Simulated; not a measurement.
# Sb2Te4Ga, a composed functional: a self-consistent calculation at fixed positions

Program: an electronic-structure code (development build), plane waves with its own PAW datasets. The cell is a known structure type with other elements put in, at an estimated volume. It was generated, and needn't be a real material.

## Input

Lengths are in Å, energies in eV and positions fractional. Keys for the starting density, mixing and convergence are left out.

```yaml
crystal:
  lattice:
    - [4.319739, 0.0, 0.0]
    - [-2.159869, 3.741004, 0.0]
    - [-2.159869, 1.247001, 13.931408]
  atoms:
    - { symbol: Sb, position: [0.432, 0.568, 0.296] }
    - { symbol: Sb, position: [0.568, 0.432, 0.704] }
    - { symbol: Te, position: [0.146, 0.854, 0.438] }
    - { symbol: Te, position: [0.854, 0.146, 0.562] }
    - { symbol: Ga, position: [0.0, 0.0, 0.0] }
    - { symbol: Te, position: [0.284, 0.716, 0.852] }
    - { symbol: Te, position: [0.716, 0.284, 0.148] }
kpoints:
  mp_grid: { grid: [5, 5, 2], shift: [0.0, 0.0, 0.0] }
magnetization:
  spin_polarized: false
scf:
  occupations: { method: fermi_dirac }
  lower_state_search: "off"
hamiltonian:
  pseudopotentials: { kind: paw }
  xc: { exchange: r2scan, correlation: pbe }
basis:
  ecutwfc: 500
```

## Result

- Free energy: -44763.7738 eV per cell, -6394.8248 eV per atom (its zero depends on the PAW datasets)
- Energy extrapolated to zero smearing: -44763.7201 eV per cell
- Valence electrons: 107
- k-points at the start of the run: 18
- Spin: not polarised

Electrons near each atom are the smooth valence density's integral over a sphere (radii in Å: Sb 1.40, Te 1.40, Ga 1.40). The spheres may overlap, only waves up to 11 Å⁻¹ are summed, and the values aren't ionic charges.

| Atom | Electrons |
|---|---|
| Sb 1 | 12.81 |
| Sb 2 | 12.81 |
| Te 3 | 14.04 |
| Te 4 | 14.04 |
| Ga 5 | 11.50 |
| Te 6 | 13.99 |
| Te 7 | 13.99 |

Long-wave Fourier components of the smooth valence density, as its integral over the cell times exp(-iG·r), in electrons:

| h k l | d, Å | Re | Im |
|---|---|---|---|
| 0 0 1 | 13.931 | -5.69 | 0.00 |
| 0 0 2 | 6.966 | 1.77 | 0.00 |
| 0 0 3 | 4.644 | -4.70 | 0.00 |
| 0 1 1 | 3.683 | -2.30 | 0.00 |
| 1 0 -1 | 3.683 | -2.30 | 0.00 |
| 1 -1 0 | 3.683 | -2.30 | 0.00 |
| 0 1 -1 | 3.522 | 2.63 | 0.00 |
| 1 0 1 | 3.522 | 2.63 | 0.00 |
| 1 -1 -2 | 3.522 | 2.63 | 0.00 |
| 0 1 2 | 3.415 | -0.85 | 0.00 |
| 1 0 -2 | 3.415 | -0.85 | 0.00 |
| 1 -1 1 | 3.415 | -0.86 | 0.00 |
| 0 1 -2 | 3.170 | 66.3 | 0.00 |
| 1 0 2 | 3.170 | 66.3 | 0.00 |

This state isn't known to be the ground state.
